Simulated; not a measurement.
# AgAsSe2, PBE: a self-consistent calculation at fixed positions

Program: an electronic-structure code (development build), plane waves with its own PAW datasets. The cell is strained, with displaced atoms. It was generated, and needn't be a real material.

## Input

Lengths are in Å, energies in eV and positions fractional. Keys for the starting density, mixing and convergence are left out.

```yaml
crystal:
  lattice:
    - [3.933009, 0.015512, -0.020719]
    - [-1.953071, 3.367722, -0.043572]
    - [-1.997971, 1.009361, 6.642164]
  atoms:
    - { symbol: Ag, position: [0.496315, 0.454753, 0.473093] }
    - { symbol: As, position: [0.999461, 0.017543, 0.964966] }
    - { symbol: Se, position: [0.268606, 0.705648, 0.795006] }
    - { symbol: Se, position: [0.82862, 0.294921, 0.205803] }
kpoints:
  mp_grid: { grid: [5, 5, 3], shift: [0.5, 0.0, 0.0] }
magnetization:
  spin_polarized: false
scf:
  occupations: { method: fermi_dirac }
  lower_state_search: "off"
hamiltonian:
  pseudopotentials: { kind: paw }
  xc: pbe
basis:
  ecutwfc: 420
```

## Result

- Free energy: -23384.5686 eV per cell, -5846.1421 eV per atom (its zero depends on the PAW datasets)
- Energy extrapolated to zero smearing: -23384.5653 eV per cell
- Valence electrons: 66
- k-points at the start of the run: 38
- Spin: not polarised

Electrons near each atom are the smooth valence density's integral over a sphere (radii in Å: Ag 1.40, As 1.40, Se 1.40). The spheres may overlap, only waves up to 11 Å⁻¹ are summed, and the values aren't ionic charges.

| Atom | Electrons |
|---|---|
| Ag 1 | 17.88 |
| As 2 | 13.95 |
| Se 3 | 15.06 |
| Se 4 | 14.96 |

Long-wave Fourier components of the smooth valence density, as the integral over the cell of the density times exp(-iG·r), in electrons:

| h k l | d, Å | Re | Im |
|---|---|---|---|
| 0 0 1 | 6.647 | 4.22 | -0.04 |
| 1 0 0 | 3.346 | 1.19 | -1.64 |
| 0 1 0 | 3.345 | -8.86 | -4.93 |
| 1 -1 -1 | 3.335 | -5.90 | 5.77 |
| 0 0 2 | 3.324 | 2.76 | 9.07 |
| 1 0 -1 | 3.251 | 3.96 | 1.90 |
| 1 -1 0 | 3.214 | 1.56 | 4.51 |
| 0 1 1 | 3.165 | -0.46 | 6.98 |
| 0 1 -1 | 2.837 | 38.8 | -1.68 |
| 1 -1 -2 | 2.792 | 36.5 | -15.3 |
| 1 0 1 | 2.781 | 40.5 | -1.83 |
| 1 0 -2 | 2.624 | -15.4 | 3.67 |
| 1 -1 1 | 2.591 | -9.50 | 6.11 |
| 0 1 2 | 2.536 | -5.91 | -3.54 |

This state isn't known to be the ground state.
